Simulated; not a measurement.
# HoH2, PBE: a self-consistent calculation at fixed positions

Program: an electronic-structure code (development build), plane waves with its own PAW datasets. The cell is a known structure type with other elements put in, at an estimated volume. It was generated, and needn't be a real material.

## Input

Lengths are in Å, energies in eV and positions fractional. Keys for the starting density, mixing and convergence are left out.

```yaml
crystal:
  lattice:
    - [0.0, 3.557668, 0.0]
    - [3.557668, 0.0, 0.0]
    - [1.778834, 1.778834, -3.002425]
  atoms:
    - { symbol: Ho, position: [0.0, 0.0, 0.0] }
    - { symbol: H, position: [0.3957, 0.3957, 0.2086] }
    - { symbol: H, position: [0.6043, 0.6043, 0.7914] }
kpoints:
  mp_grid: { grid: [6, 6, 6], shift: [0.0, 0.0, 0.0] }
magnetization:
  spin_polarized: false
scf:
  occupations: { method: fermi_dirac }
  lower_state_search: "off"
hamiltonian:
  pseudopotentials: { kind: paw }
  xc: pbe
basis:
  ecutwfc: 420
```

## Result

- Free energy: -11349.1651 eV per cell, -3783.0550 eV per atom (its zero depends on the PAW datasets)
- Energy extrapolated to zero smearing: -11348.8420 eV per cell
- Valence electrons: 23
- k-points at the start of the run: 30
- Spin: not polarised

Electrons near each atom are the smooth valence density's integral over a sphere (radii in Å: Ho 1.40, H 0.66). The spheres may overlap, only waves up to 11 Å⁻¹ are summed, and the values aren't ionic charges.

| Atom | Electrons |
|---|---|
| Ho 1 | 18.94 |
| H 2 | 0.62 |
| H 3 | 0.62 |

Long-wave Fourier components of the smooth valence density, as the integral over the cell of the density times exp(-iG·r), in electrons:

| h k l | d, Å | Re | Im |
|---|---|---|---|
| 0 1 0 | 3.061 | 12.7 | 0.00 |
| 0 1 1 | 3.061 | 12.7 | 0.00 |
| 1 0 0 | 3.061 | 12.7 | 0.00 |
| 1 0 1 | 3.061 | 12.7 | 0.00 |
| 0 0 1 | 3.002 | 13.7 | 0.00 |
| 1 1 1 | 2.516 | 13.2 | 0.00 |
| 1 -1 0 | 2.516 | 13.2 | 0.00 |
| 1 1 0 | 1.928 | 9.26 | 0.00 |
| 1 1 2 | 1.928 | 9.26 | 0.00 |
| 1 -1 1 | 1.928 | 9.26 | 0.00 |
| 1 -1 -1 | 1.928 | 9.26 | 0.00 |
| 0 2 1 | 1.779 | 8.77 | 0.00 |
| 2 0 1 | 1.779 | 8.77 | 0.00 |
| 0 1 -1 | 1.744 | 8.15 | 0.00 |

This state isn't known to be the ground state. Spin polarisation was switched off, and a magnetic state may lie much lower.
